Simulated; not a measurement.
# Cr3C, PBE +U: a self-consistent calculation at fixed positions

Program: an electronic-structure code (development build), plane waves with its own PAW datasets. The cell is a known structure type with other elements put in, at an estimated volume. It was generated, and needn't be a real material.

## Input

Lengths are in Å, energies in eV and positions fractional. Keys for the starting density, mixing and convergence are left out.

```yaml
crystal:
  lattice:
    - [0.0, 2.73651473, 2.73651473]
    - [2.73651473, 0.0, 2.73651473]
    - [2.73651473, 2.73651473, 0.0]
  atoms:
    - { symbol: Cr, position: [0.5, 0.5, 0.5] }
    - { symbol: Cr, position: [0.25, 0.25, 0.25] }
    - { symbol: Cr, position: [0.75, 0.75, 0.75] }
    - { symbol: C, position: [0.0, 0.0, 0.0] }
kpoints:
  mp_grid: { grid: [6, 6, 6], shift: [0.0, 0.0, 0.0] }
magnetization:
  spin_polarized: true
  magnetic_field: -74.03
scf:
  occupations: { method: fermi_dirac }
hamiltonian:
  pseudopotentials: { kind: paw }
  xc: pbe
  hubbard:
    projectors: all-electron-ortho-atomic
    sites: [{ species: Cr, l: d, u_eff: 3.73 }]
basis:
  ecutwfc: 420
```

## Result

- Free energy: -10371.4913 eV per cell, -2592.8728 eV per atom (its zero depends on the PAW datasets)
- Energy extrapolated to zero smearing: -10371.4551 eV per cell
- Valence electrons: 46
- k-points at the start of the run: 16
- Spin: collinear
- Total spin moment of the cell: about -2.9 μB

Electrons near each atom are the smooth valence density's integral over a sphere (radii in Å: Cr 1.40, C 1.06). The spheres may overlap, only waves up to 11 Å⁻¹ are summed, and the values aren't ionic charges. The spin moments are the program's own, from other spheres that don't overlap.

| Atom | Electrons | Spin moment, μB |
|---|---|---|
| Cr 1 | 14.20 | 3.25 |
| Cr 2 | 13.94 | -3.11 |
| Cr 3 | 13.94 | -3.11 |
| C 4 | 3.59 | 0.44 |

Long-wave Fourier components of the smooth valence density, as its integral over the cell times exp(-iG·r), in electrons:

| h k l | d, Å | Re | Im |
|---|---|---|---|
| 0 0 1 | 3.160 | -7.36 | 0.00 |
| 0 1 0 | 3.160 | -7.36 | 0.00 |
| 1 0 0 | 3.160 | -7.36 | 0.00 |
| 1 1 1 | 3.160 | -7.36 | 0.00 |
| 0 1 1 | 2.736 | -6.71 | 0.00 |
| 1 0 1 | 2.736 | -6.71 | 0.00 |
| 1 1 0 | 2.736 | -6.71 | 0.00 |
| 0 1 -1 | 1.935 | 20.4 | 0.00 |
| 1 0 -1 | 1.935 | 20.4 | 0.00 |
| 1 1 2 | 1.935 | 20.4 | 0.00 |
| 1 2 1 | 1.935 | 20.4 | 0.00 |
| 1 -1 0 | 1.935 | 20.4 | 0.00 |
| 2 1 1 | 1.935 | 20.4 | 0.00 |
| 0 1 2 | 1.650 | -4.67 | 0.00 |

This state isn't known to be the ground state.
